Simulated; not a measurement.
# FeNi, PBE: a self-consistent calculation at fixed positions

Program: an electronic-structure code (development build), plane waves with its own PAW datasets. The cell is a known structure type with other elements put in, at an estimated volume. It was generated, and needn't be a real material.

## Input

Lengths are in Å, energies in eV and positions fractional. Keys for the starting density, mixing and convergence are left out.

```yaml
crystal:
  lattice:
    - [2.79330967, 0.0, 0.0]
    - [0.0, 2.79330967, 0.0]
    - [0.0, 0.0, 2.79330967]
  atoms:
    - { symbol: Fe, position: [0.0, 0.0, 0.0], spin: 2.85, spin_axis: [0.0, 0.0, 1.0] }
    - { symbol: Ni, position: [0.5, 0.5, 0.5], spin: 1.43, spin_axis: [0.86603, 0.0, 0.5] }
kpoints:
  mp_grid: { grid: [6, 6, 6], shift: [0.0, 0.0, 0.0] }
magnetization:
  noncollinear: true
  spin_orbit: false
scf:
  occupations: { method: fermi_dirac }
hamiltonian:
  pseudopotentials: { kind: paw }
  xc: pbe
basis:
  ecutwfc: 420
```

## Result

The moments were held by a constraint that the input above leaves out: spin_locking {"lock_directions": true}.

- Free energy: -10319.8554 eV per cell, -5159.9277 eV per atom (its zero depends on the PAW datasets)
- Energy extrapolated to zero smearing: -10319.7954 eV per cell
- Valence electrons: 34
- k-points at the start of the run: 20
- Spin: spinor wavefunctions
- Total spin moment of the cell: about (0.4, 0.0, 2.9) μB

Electrons near each atom are the smooth valence density's integral over a sphere (radii in Å: Fe 1.40, Ni 1.38). The spheres may overlap, only waves up to 11 Å⁻¹ are summed, and the values aren't ionic charges. The spin moments are the program's own, under a smooth weight round each atom that overlaps its neighbours', so an atom can show some of a neighbour's spin and they needn't add up to the total.

| Atom | Electrons | Spin moment (x, y, z), μB |
|---|---|---|
| Fe 1 | 15.90 | 0.00, 0.00, 2.56 |
| Ni 2 | 18.01 | 0.40, 0.00, 0.32 |

Long-wave Fourier components of the smooth valence density, as the integral over the cell of the density times exp(-iG·r), in electrons:

| h k l | d, Å | Re | Im |
|---|---|---|---|
| 0 0 1 | 2.793 | -2.20 | 0.00 |
| 0 1 0 | 2.793 | -2.20 | 0.00 |
| 1 0 0 | 2.793 | -2.20 | 0.00 |
| 0 1 1 | 1.975 | 18.6 | 0.00 |
| 0 1 -1 | 1.975 | 18.6 | 0.00 |
| 1 0 1 | 1.975 | 18.6 | 0.00 |
| 1 0 -1 | 1.975 | 18.6 | 0.00 |
| 1 1 0 | 1.975 | 18.6 | 0.00 |
| 1 -1 0 | 1.975 | 18.6 | 0.00 |
| 1 1 1 | 1.613 | -1.90 | 0.00 |
| 1 1 -1 | 1.613 | -1.90 | 0.00 |
| 1 -1 1 | 1.613 | -1.90 | 0.00 |
| 1 -1 -1 | 1.613 | -1.90 | 0.00 |
| 0 0 2 | 1.397 | 12.4 | 0.00 |
